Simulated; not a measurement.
# YbPd2Si2, PBE +U: a self-consistent calculation at fixed positions

Program: an electronic-structure code (development build), plane waves with its own PAW datasets. The cell is strained, with displaced atoms. It was generated, and needn't be a real material.

## Input

Lengths are in Å, energies in eV and positions fractional. Keys for the starting density, mixing and convergence are left out.

```yaml
crystal:
  lattice:
    - [-0.000373, 4.108594, -0.058579]
    - [3.933129, -0.000373, 0.035619]
    - [1.923444, 2.124718, -4.808253]
  atoms:
    - { symbol: Yb, position: [0.010668, 0.043665, 0.96484] }
    - { symbol: Pd, position: [0.779947, 0.252, 0.497039] }
    - { symbol: Pd, position: [0.220549, 0.661882, 0.517443] }
    - { symbol: Si, position: [0.363986, 0.334649, 0.312831] }
    - { symbol: Si, position: [0.589163, 0.646262, 0.810228] }
kpoints:
  mp_grid: { grid: [5, 5, 4], shift: [0.5, 0.5, 0.5] }
magnetization:
  spin_polarized: true
scf:
  occupations: { method: fermi_dirac, width: 0.0342 }
hamiltonian:
  pseudopotentials: { kind: paw }
  xc: pbe
  hubbard:
    projectors: all-electron-ortho-atomic
    sites:
      - { species: Pd, l: d, u_eff: 2.66 }
      - { species: Yb, l: f, u_eff: 3.54 }
basis:
  ecutwfc: 420
```

## Result

- Free energy: -29011.1987 eV per cell, -5802.2397 eV per atom (its zero depends on the PAW datasets)
- Energy extrapolated to zero smearing: -29011.1939 eV per cell
- Valence electrons: 68
- k-points at the start of the run: 50
- Spin: collinear, with every site's spin moment under 0.01 μB

Electrons near each atom are the smooth valence density's integral over a sphere (radii in Å: Yb 1.40, Pd 1.40, Si 1.40). The spheres may overlap, only waves up to 11 Å⁻¹ are summed, and the values aren't ionic charges.

| Atom | Electrons |
|---|---|
| Yb 1 | 22.25 |
| Pd 2 | 17.97 |
| Pd 3 | 18.09 |
| Si 4 | 4.94 |
| Si 5 | 3.69 |

Long-wave Fourier components of the smooth valence density, as its integral over the cell times exp(-iG·r), in electrons:

| h k l | d, Å | Re | Im |
|---|---|---|---|
| 0 0 1 | 4.795 | -10.2 | 5.81 |
| 1 0 1 | 3.816 | 12.8 | 3.59 |
| 1 0 0 | 3.737 | 20.8 | -1.65 |
| 0 1 0 | 3.662 | 8.47 | -7.11 |
| 0 1 1 | 3.616 | 21.2 | 1.23 |
| 1 1 1 | 2.841 | -2.38 | -6.85 |
| 1 -1 0 | 2.840 | -4.06 | 9.50 |
| 1 0 2 | 2.559 | 15.7 | 4.78 |
| 0 1 -1 | 2.503 | 20.0 | -4.49 |
| 1 0 -1 | 2.488 | 9.65 | -3.99 |
| 1 -1 1 | 2.480 | 31.2 | -0.02 |
| 0 1 2 | 2.459 | 11.6 | 1.48 |
| 1 1 2 | 2.452 | 32.2 | 4.66 |
| 1 1 0 | 2.437 | 29.8 | -0.19 |

This state isn't known to be the ground state.
